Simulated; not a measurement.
# C2Zr2, PBE: a self-consistent calculation at fixed positions

Program: an electronic-structure code (development build), plane waves with its own PAW datasets. The cell is strained, with displaced atoms. It was generated, and needn't be a real material.

## Input

Lengths are in Å, energies in eV and positions fractional. Keys for the starting density, mixing and convergence are left out.

```yaml
crystal:
  lattice:
    - [-2.367011, -0.043093, 2.413697]
    - [2.313109, 0.012647, 2.359795]
    - [0.05574, 4.866637, -0.030446]
  atoms:
    - { symbol: C, position: [0.988987, 0.917818, 0.029007] }
    - { symbol: C, position: [0.565515, 0.474521, 0.539208] }
    - { symbol: Zr, position: [0.072563, 0.075851, 0.497917] }
    - { symbol: Zr, position: [0.403967, 0.412418, 0.984734] }
kpoints:
  mp_grid: { grid: [5, 5, 4], shift: [0.5, 0.0, 0.0] }
magnetization:
  spin_polarized: false
scf:
  occupations: { method: methfessel_paxton, width: 0.014 }
  lower_state_search: "off"
hamiltonian:
  pseudopotentials: { kind: paw }
  xc: pbe
basis:
  ecutwfc: 420
```

## Result

- Free energy: -8870.7005 eV per cell, -2217.6751 eV per atom (its zero depends on the PAW datasets)
- Energy extrapolated to zero smearing: -8870.7005 eV per cell
- Valence electrons: 32
- k-points at the start of the run: 51
- Spin: not polarised

Electrons near each atom are the smooth valence density's integral over a sphere (radii in Å: C 1.06, Zr 1.40). The spheres may overlap, only waves up to 11 Å⁻¹ are summed, and the values aren't ionic charges.

| Atom | Electrons |
|---|---|
| C 1 | 3.79 |
| C 2 | 3.84 |
| Zr 3 | 10.33 |
| Zr 4 | 10.34 |

Long-wave Fourier components of the smooth valence density, as its integral over the cell times exp(-iG·r), in electrons:

| h k l | d, Å | Re | Im |
|---|---|---|---|
| 0 0 1 | 4.865 | 0.02 | 0.95 |
| 1 0 0 | 3.379 | 0.71 | -5.52 |
| 0 1 0 | 3.304 | -0.08 | -5.60 |
| 1 0 -1 | 2.809 | -5.21 | 0.00 |
| 0 1 1 | 2.743 | -4.70 | -0.28 |
| 1 0 1 | 2.743 | -4.92 | -2.80 |
| 0 1 -1 | 2.723 | -5.71 | 2.49 |
| 0 0 2 | 2.433 | 12.3 | -0.62 |
| 1 1 0 | 2.386 | 7.55 | 1.02 |
| 1 -1 0 | 2.339 | 11.3 | -1.44 |
| 1 1 -1 | 2.153 | -0.70 | 7.01 |
| 1 1 1 | 2.132 | -1.02 | 7.35 |
| 1 -1 -1 | 2.127 | 0.00 | -0.10 |
| 1 -1 1 | 2.089 | 0.13 | 0.60 |

This state isn't known to be the ground state.
